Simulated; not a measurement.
# LiBa2PO6, PBE0: a self-consistent calculation at fixed positions

Program: an electronic-structure code (development build), plane waves with its own PAW datasets. The cell is a known structure type with other elements put in, at an estimated volume. It was generated, and needn't be a real material.

## Input

Lengths are in Å, energies in eV and positions fractional. Keys for the starting density, mixing and convergence are left out.

```yaml
crystal:
  lattice:
    - [0.0, 4.050065, 4.050065]
    - [4.050065, 0.0, 4.050065]
    - [4.050065, 4.050065, 0.0]
  atoms:
    - { symbol: Li, position: [0.5, 0.5, 0.5] }
    - { symbol: Ba, position: [0.25, 0.25, 0.25] }
    - { symbol: Ba, position: [0.75, 0.75, 0.75] }
    - { symbol: P, position: [0.0, 0.0, 0.0] }
    - { symbol: O, position: [0.767, 0.233, 0.233] }
    - { symbol: O, position: [0.233, 0.767, 0.233] }
    - { symbol: O, position: [0.233, 0.767, 0.767] }
    - { symbol: O, position: [0.767, 0.233, 0.767] }
    - { symbol: O, position: [0.233, 0.233, 0.767] }
    - { symbol: O, position: [0.767, 0.767, 0.233] }
kpoints:
  mp_grid: { grid: [2, 2, 2], shift: [0, 0, 0] }
magnetization:
  spin_polarized: false
scf:
  occupations: { method: methfessel_paxton, width: 0.0128 }
hamiltonian:
  pseudopotentials: { kind: paw }
  xc: pbe0
basis:
  ecutwfc: 420
```

## Result

The hybrid ran on the mesh above. Its free energy and density were then corrected to a 4×4×4 mesh, by adding the change that a PBE run showed between the two meshes.

- Free energy: -16274.0273 eV per cell, -1627.4027 eV per atom (its zero depends on the PAW datasets)
- Valence electrons: 64
- k-points at the start of the run: 3
- Spin: not polarised

Electrons near each atom are the smooth valence density's integral over a sphere (radii in Å: Li 1.40, Ba 1.40, P 1.39, O 0.95). The spheres may overlap, only waves up to 11 Å⁻¹ are summed, and the values aren't ionic charges.

| Atom | Electrons |
|---|---|
| Li 1 | 3.00 |
| Ba 2 | 7.38 |
| Ba 3 | 7.38 |
| P 4 | 5.90 |
| O 5 | 5.59 |
| O 6 | 5.59 |
| O 7 | 5.59 |
| O 8 | 5.59 |
| O 9 | 5.59 |
| O 10 | 5.59 |

Long-wave Fourier components of the smooth valence density, as its integral over the cell times exp(-iG·r), in electrons:

| h k l | d, Å | Re | Im |
|---|---|---|---|
| 0 0 1 | 4.677 | 4.09 | 0.00 |
| 0 1 0 | 4.677 | 4.09 | 0.00 |
| 1 0 0 | 4.677 | 4.09 | 0.00 |
| 1 1 1 | 4.677 | 4.09 | 0.00 |
| 0 1 1 | 4.050 | 4.56 | 0.00 |
| 1 0 1 | 4.050 | 4.56 | 0.00 |
| 1 1 0 | 4.050 | 4.56 | 0.00 |
| 1 2 1 | 2.864 | 1.05 | 0.00 |
| 2 1 1 | 2.864 | 1.05 | 0.00 |
| 0 1 -1 | 2.864 | 1.05 | 0.00 |
| 1 0 -1 | 2.864 | 1.05 | 0.00 |
| 1 1 2 | 2.864 | 1.05 | 0.00 |
| 1 -1 0 | 2.864 | 1.05 | 0.00 |
| 0 1 2 | 2.442 | -1.64 | 0.00 |

This state isn't known to be the ground state.
